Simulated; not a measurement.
# ZnNiCu2, PBEsol: a self-consistent calculation at fixed positions

Program: an electronic-structure code (development build), plane waves with its own PAW datasets. The cell is strained, with displaced atoms. It was generated, and needn't be a real material.

## Input

Lengths are in Å, energies in eV and positions fractional. Keys for the starting density, mixing and convergence are left out.

```yaml
crystal:
  lattice:
    - [3.710511, 0.015065, 0.002253]
    - [0.015065, 3.662232, -0.051308]
    - [0.002253, -0.051308, 3.63622]
  atoms:
    - { symbol: Zn, position: [0.475804, 0.475013, 0.004524] }
    - { symbol: Ni, position: [0.086481, 0.987826, 0.039667] }
    - { symbol: Cu, position: [0.067617, 0.551241, 0.464677] }
    - { symbol: Cu, position: [0.516582, 0.973927, 0.489247] }
kpoints:
  mp_grid: { grid: [5, 5, 5], shift: [0.0, 0.0, 0.0] }
magnetization:
  spin_polarized: false
scf:
  occupations: { method: fermi_dirac }
  lower_state_search: "off"
hamiltonian:
  pseudopotentials: { kind: paw }
  xc: pbesol
basis:
  ecutwfc: 420
```

## Result

- Free energy: -22262.8331 eV per cell, -5565.7083 eV per atom (its zero depends on the PAW datasets)
- Energy extrapolated to zero smearing: -22262.8071 eV per cell
- Valence electrons: 68
- k-points at the start of the run: 63
- Spin: not polarised

Electrons near each atom are the smooth valence density's integral over a sphere (radii in Å: Zn 1.40, Ni 1.38, Cu 1.40). The spheres may overlap, only waves up to 11 Å⁻¹ are summed, and the values aren't ionic charges.

| Atom | Electrons |
|---|---|
| Zn 1 | 11.70 |
| Ni 2 | 17.88 |
| Cu 3 | 18.94 |
| Cu 4 | 18.86 |

Long-wave Fourier components of the smooth valence density, as the integral over the cell of the density times exp(-iG·r), in electrons:

| h k l | d, Å | Re | Im |
|---|---|---|---|
| 1 0 0 | 3.710 | 2.17 | -14.1 |
| 0 1 0 | 3.661 | 6.20 | 7.25 |
| 0 0 1 | 3.635 | -7.41 | -8.46 |
| 1 1 0 | 2.617 | -4.84 | 5.08 |
| 0 1 -1 | 2.617 | 2.43 | -5.72 |
| 1 0 1 | 2.599 | 1.40 | -7.71 |
| 1 -1 0 | 2.595 | -8.54 | -2.39 |
| 1 0 -1 | 2.595 | 6.99 | 0.79 |
| 0 1 1 | 2.544 | 4.98 | -7.52 |
| 1 1 -1 | 2.143 | 35.8 | -10.1 |
| 1 -1 1 | 2.134 | 37.2 | -9.58 |
| 1 1 1 | 2.105 | 36.4 | -9.72 |
| 1 -1 -1 | 2.092 | 38.8 | -11.4 |
| 2 0 0 | 1.855 | 27.6 | -17.1 |

This state isn't known to be the ground state. Spin polarisation was switched off, and a magnetic state may lie much lower.
